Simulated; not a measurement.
# Zn2I4F6CdPt, PBE: a self-consistent calculation at fixed positions

Program: an electronic-structure code (development build), plane waves with its own PAW datasets. The cell is a stack of two films. It was generated, and needn't be a real material.

## Input

Lengths are in Å, energies in eV and positions fractional. Keys for the starting density, mixing and convergence are left out.

```yaml
crystal:
  lattice:
    - [4.687153, 0.005562, -0.017488]
    - [2.350916, 6.101981, -0.016822]
    - [-0.044789, -0.015676, 12.076343]
  atoms:
    - { symbol: Zn, position: [0.860491, 0.748673, 0.277503] }
    - { symbol: Zn, position: [0.37736, 0.644498, 0.606022] }
    - { symbol: I, position: [0.987646, 0.527704, 0.032673] }
    - { symbol: I, position: [0.509049, 0.448191, 0.353242] }
    - { symbol: I, position: [0.201472, 0.024207, 0.192223] }
    - { symbol: I, position: [0.747146, 0.940895, 0.527031] }
    - { symbol: F, position: [0.221682, 0.866406, 0.771109] }
    - { symbol: F, position: [0.277749, 0.690043, 0.972364] }
    - { symbol: F, position: [0.726494, 0.764596, 0.877187] }
    - { symbol: F, position: [0.854908, 0.192056, 0.93251] }
    - { symbol: F, position: [0.82002, 0.335717, 0.713091] }
    - { symbol: F, position: [0.353015, 0.244949, 0.791066] }
    - { symbol: Cd, position: [0.538674, 0.520571, 0.83106] }
    - { symbol: Pt, position: [0.214746, 0.133103, 0.676997] }
kpoints:
  mp_grid: { grid: [4, 3, 2], shift: [0.5, 0.5, 0.0] }
magnetization:
  spin_polarized: false
scf:
  occupations: { method: fermi_dirac }
  lower_state_search: "off"
hamiltonian:
  pseudopotentials: { kind: paw }
  xc: pbe
basis:
  ecutwfc: 420
```

## Result

- Free energy: -62307.7358 eV per cell, -4450.5526 eV per atom (its zero depends on the PAW datasets)
- Energy extrapolated to zero smearing: -62307.6266 eV per cell
- Valence electrons: 172
- k-points at the start of the run: 12
- Spin: not polarised

Electrons near each atom are the smooth valence density's integral over a sphere (radii in Å: Zn 1.40, I 1.40, F 0.96, Cd 1.40, Pt 1.40). The spheres may overlap, only waves up to 11 Å⁻¹ are summed, and the values aren't ionic charges.

| Atom | Electrons |
|---|---|
| Zn 1 | 10.69 |
| Zn 2 | 10.76 |
| I 3 | 14.82 |
| I 4 | 15.00 |
| I 5 | 14.97 |
| I 6 | 14.98 |
| F 7 | 6.63 |
| F 8 | 6.63 |
| F 9 | 6.61 |
| F 10 | 6.55 |
| F 11 | 6.77 |
| F 12 | 6.79 |
| Cd 13 | 18.77 |
| Pt 14 | 17.30 |

Long-wave Fourier components of the smooth valence density, as its integral over the cell times exp(-iG·r), in electrons:

| h k l | d, Å | Re | Im |
|---|---|---|---|
| 0 0 1 | 12.076 | 5.74 | 28.4 |
| 0 1 0 | 6.099 | -11.9 | 9.89 |
| 0 0 2 | 6.038 | -21.2 | 5.84 |
| 0 1 -1 | 5.450 | -30.4 | 7.17 |
| 0 1 1 | 5.439 | -8.27 | -2.41 |
| 1 1 0 | 4.379 | 15.7 | -14.3 |
| 1 0 0 | 4.372 | -8.20 | -7.03 |
| 0 1 -2 | 4.297 | -2.06 | 43.9 |
| 0 1 2 | 4.285 | -11.8 | -16.0 |
| 1 1 -1 | 4.127 | -20.5 | -26.0 |
| 1 0 -1 | 4.119 | 10.0 | 11.5 |
| 1 1 1 | 4.106 | 12.2 | -1.48 |
| 1 0 1 | 4.103 | 24.3 | -21.1 |
| 0 0 3 | 4.025 | 5.98 | 12.9 |

This state isn't known to be the ground state.
